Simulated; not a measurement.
# Nd3Ge4Li4, PBE: a self-consistent calculation at fixed positions

Program: an electronic-structure code (development build), plane waves with its own PAW datasets. The cell is strained, with displaced atoms. It was generated, and needn't be a real material.

## Input

Lengths are in Å, energies in eV and positions fractional. Keys for the starting density, mixing and convergence are left out.

```yaml
crystal:
  lattice:
    - [0.001005, 6.626039, 0.04665]
    - [4.332787, 0.000652, -0.026523]
    - [2.210929, 3.263097, -7.154715]
  atoms:
    - { symbol: Nd, position: [0.99694, 0.004867, 0.998912] }
    - { symbol: Nd, position: [0.359237, 0.872253, 0.266065] }
    - { symbol: Nd, position: [0.635655, 0.128933, 0.735515] }
    - { symbol: Ge, position: [0.690865, 0.498648, 0.002766] }
    - { symbol: Ge, position: [0.316974, 0.510249, 0.996916] }
    - { symbol: Ge, position: [0.213785, 0.214057, 0.575981] }
    - { symbol: Ge, position: [0.782627, 0.781243, 0.429484] }
    - { symbol: Li, position: [0.636368, 0.334645, 0.33746] }
    - { symbol: Li, position: [0.021101, 0.326249, 0.340404] }
    - { symbol: Li, position: [0.368464, 0.671225, 0.653653] }
    - { symbol: Li, position: [0.97859, 0.665127, 0.656021] }
kpoints:
  mp_grid: { grid: [3, 4, 3], shift: [0.5, 0.0, 0.5] }
magnetization:
  spin_polarized: false
scf:
  occupations: { method: fermi_dirac }
  lower_state_search: "off"
hamiltonian:
  pseudopotentials: { kind: paw }
  xc: pbe
basis:
  ecutwfc: 420
```

## Result

- Free energy: -39993.6880 eV per cell, -3635.7898 eV per atom (its zero depends on the PAW datasets)
- Energy extrapolated to zero smearing: -39992.7919 eV per cell
- Valence electrons: 110
- k-points at the start of the run: 19
- Spin: not polarised

Electrons near each atom are the smooth valence density's integral over a sphere (radii in Å: Nd 1.40, Ge 1.40, Li 1.40). The spheres may overlap, only waves up to 11 Å⁻¹ are summed, and the values aren't ionic charges.

| Atom | Electrons |
|---|---|
| Nd 1 | 11.52 |
| Nd 2 | 11.57 |
| Nd 3 | 11.57 |
| Ge 4 | 13.15 |
| Ge 5 | 13.12 |
| Ge 6 | 13.04 |
| Ge 7 | 13.03 |
| Li 8 | 3.09 |
| Li 9 | 3.06 |
| Li 10 | 3.10 |
| Li 11 | 3.08 |

Long-wave Fourier components of the smooth valence density, as its integral over the cell times exp(-iG·r), in electrons:

| h k l | d, Å | Re | Im |
|---|---|---|---|
| 0 0 1 | 7.164 | 6.47 | 0.41 |
| 1 0 0 | 6.046 | -5.92 | 0.34 |
| 1 0 1 | 5.982 | -5.90 | 0.33 |
| 0 1 1 | 4.161 | -0.36 | 0.18 |
| 0 1 0 | 4.133 | -0.73 | 0.36 |
| 1 0 -1 | 3.900 | -3.14 | 0.31 |
| 1 0 2 | 3.849 | -3.29 | 0.77 |
| 1 1 1 | 3.627 | 19.2 | -0.46 |
| 1 -1 0 | 3.625 | 18.2 | 0.07 |
| 0 0 2 | 3.582 | 23.3 | -0.27 |
| 2 0 1 | 3.313 | 21.7 | 1.53 |
| 1 -1 -1 | 3.258 | 0.23 | 0.12 |
| 1 1 2 | 3.239 | -0.22 | -0.09 |
| 1 1 0 | 3.232 | 0.07 | -1.19 |

This state isn't known to be the ground state.
